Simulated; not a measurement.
# NaAlS2O8, r2SCAN: a self-consistent calculation at fixed positions

Program: an electronic-structure code (development build), plane waves with its own PAW datasets. The cell is a known structure type with other elements put in, then strained and with its atoms displaced. It was generated, and needn't be a real material.

## Input

Lengths are in Å, energies in eV and positions fractional. Keys for the starting density, mixing and convergence are left out.

```yaml
crystal:
  lattice:
    - [4.550163, 0.193462, -0.003578]
    - [-2.107538, 3.983452, 0.056623]
    - [-0.006052, 0.107098, 7.475063]
  atoms:
    - { symbol: Na, position: [0.981519, 0.975682, 0.00453] }
    - { symbol: Al, position: [0.015698, 0.996345, 0.502564] }
    - { symbol: S, position: [0.356382, 0.663754, 0.225974] }
    - { symbol: S, position: [0.636763, 0.327787, 0.789796] }
    - { symbol: O, position: [0.340139, 0.66956, 0.008456] }
    - { symbol: O, position: [0.690836, 0.334115, 0.97316] }
    - { symbol: O, position: [0.329206, 0.339376, 0.314065] }
    - { symbol: O, position: [0.659578, 0.97119, 0.311623] }
    - { symbol: O, position: [0.001563, 0.68499, 0.309077] }
    - { symbol: O, position: [0.366962, 0.339894, 0.678701] }
    - { symbol: O, position: [0.959738, 0.645093, 0.696307] }
    - { symbol: O, position: [0.687042, 0.043264, 0.681821] }
kpoints:
  mp_grid: { grid: [5, 5, 3], shift: [0.0, 0.5, 0.5] }
magnetization:
  spin_polarized: false
scf:
  occupations: { method: fermi_dirac, width: 0.1107 }
  lower_state_search: "off"
hamiltonian:
  pseudopotentials: { kind: paw }
  xc: r2scan
basis:
  ecutwfc: 500
```

## Result

- Free energy: -8385.5600 eV per cell, -698.7967 eV per atom (its zero depends on the PAW datasets)
- Energy extrapolated to zero smearing: -8385.5600 eV per cell
- Valence electrons: 72
- k-points at the start of the run: 38
- Spin: not polarised

Electrons near each atom are the smooth valence density's integral over a sphere (radii in Å: Na 1.40, Al 1.40, S 1.32, O 0.95). The spheres may overlap, only waves up to 11 Å⁻¹ are summed, and the values aren't ionic charges.

| Atom | Electrons |
|---|---|
| Na 1 | 8.23 |
| Al 2 | 2.08 |
| S 3 | 7.58 |
| S 4 | 9.05 |
| O 5 | 5.68 |
| O 6 | 6.03 |
| O 7 | 5.86 |
| O 8 | 5.76 |
| O 9 | 5.66 |
| O 10 | 5.90 |
| O 11 | 5.76 |
| O 12 | 5.81 |

Long-wave Fourier components of the smooth valence density, as its integral over the cell times exp(-iG·r), in electrons:

| h k l | d, Å | Re | Im |
|---|---|---|---|
| 0 0 1 | 7.473 | 6.29 | 0.32 |
| 1 0 0 | 4.112 | -1.13 | 3.24 |
| 0 1 0 | 4.068 | -0.90 | 0.88 |
| 1 -1 0 | 3.830 | 1.02 | -1.07 |
| 0 0 2 | 3.736 | -9.26 | 0.77 |
| 1 0 1 | 3.620 | -5.51 | 0.30 |
| 0 1 1 | 3.616 | 9.43 | 0.13 |
| 1 0 -1 | 3.586 | 9.58 | 1.39 |
| 0 1 -1 | 3.532 | -6.94 | 3.07 |
| 1 -1 -1 | 3.430 | -7.28 | 1.88 |
| 1 -1 1 | 3.386 | 7.61 | -1.60 |
| 0 1 2 | 2.791 | 5.55 | 0.02 |
| 1 0 2 | 2.781 | 3.13 | -0.40 |
| 1 0 -2 | 2.750 | 5.81 | -0.09 |

This state isn't known to be the ground state.
